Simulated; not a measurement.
# N4SbS8, r2SCAN: a self-consistent calculation at fixed positions

Program: an electronic-structure code (development build), plane waves with its own PAW datasets. The cell is a known structure type with other elements put in, then strained and with its atoms displaced. It was generated, and needn't be a real material.

## Input

Lengths are in Å, energies in eV and positions fractional. Keys for the starting density, mixing and convergence are left out.

```yaml
crystal:
  lattice:
    - [0.345384, 4.572148, 4.65601]
    - [4.951088, 0.185514, 4.81588]
    - [4.883745, 4.664676, 0.252857]
  atoms:
    - { symbol: "N", position: [0.59339, 0.600003, 0.618068] }
    - { symbol: "N", position: [0.159634, 0.602385, 0.613364] }
    - { symbol: "N", position: [0.595985, 0.611597, 0.169686] }
    - { symbol: "N", position: [0.639861, 0.172875, 0.574704] }
    - { symbol: Sb, position: [0.986912, 0.009809, 0.974881] }
    - { symbol: S, position: [0.373772, 0.387176, 0.365572] }
    - { symbol: S, position: [0.863325, 0.366551, 0.363871] }
    - { symbol: S, position: [0.343521, 0.401829, 0.87527] }
    - { symbol: S, position: [0.396803, 0.87489, 0.400706] }
    - { symbol: S, position: [0.811367, 0.881354, 0.89237] }
    - { symbol: S, position: [0.418421, 0.848978, 0.86738] }
    - { symbol: S, position: [0.850117, 0.877153, 0.438804] }
    - { symbol: S, position: [0.872893, 0.403919, 0.866175] }
kpoints:
  mp_grid: { grid: [4, 4, 4], shift: [0.5, 0.0, 0.0] }
magnetization:
  spin_polarized: false
scf:
  occupations: { method: fermi_dirac, width: 0.0239 }
  lower_state_search: "off"
hamiltonian:
  pseudopotentials: { kind: paw }
  xc: r2scan
basis:
  ecutwfc: 500
```

## Result

- Free energy: -15263.6498 eV per cell, -1174.1269 eV per atom (its zero depends on the PAW datasets)
- Energy extrapolated to zero smearing: -15263.6414 eV per cell
- Valence electrons: 83
- k-points at the start of the run: 32
- Spin: not polarised

Electrons near each atom are the smooth valence density's integral over a sphere (radii in Å: N 1.02, Sb 1.40, S 1.32). The spheres may overlap, only waves up to 11 Å⁻¹ are summed, and the values aren't ionic charges.

| Atom | Electrons |
|---|---|
| N 1 | 4.52 |
| N 2 | 4.42 |
| N 3 | 4.48 |
| N 4 | 4.52 |
| Sb 5 | 13.72 |
| S 6 | 5.07 |
| S 7 | 5.21 |
| S 8 | 5.13 |
| S 9 | 5.14 |
| S 10 | 5.46 |
| S 11 | 5.43 |
| S 12 | 5.26 |
| S 13 | 5.49 |

Long-wave Fourier components of the smooth valence density, as its integral over the cell times exp(-iG·r), in electrons:

| h k l | d, Å | Re | Im |
|---|---|---|---|
| 1 1 1 | 5.634 | 2.48 | -4.98 |
| 0 1 0 | 5.342 | 2.57 | 5.06 |
| 0 0 1 | 5.248 | 2.94 | 7.58 |
| 1 0 0 | 5.112 | 1.78 | 7.99 |
| 0 1 1 | 4.724 | 9.74 | 1.46 |
| 1 1 0 | 4.596 | 12.8 | 0.07 |
| 1 0 1 | 4.519 | 12.8 | 2.85 |
| 1 2 1 | 3.448 | 10.3 | 2.52 |
| 1 1 2 | 3.366 | 9.56 | 4.24 |
| 2 1 1 | 3.249 | 9.91 | -1.39 |
| 0 1 -1 | 3.196 | 10.0 | -0.98 |
| 1 -1 0 | 3.174 | 9.04 | 6.06 |
| 1 0 -1 | 3.159 | 9.51 | -2.01 |
| 1 2 2 | 2.957 | 12.7 | -1.51 |

This state isn't known to be the ground state.
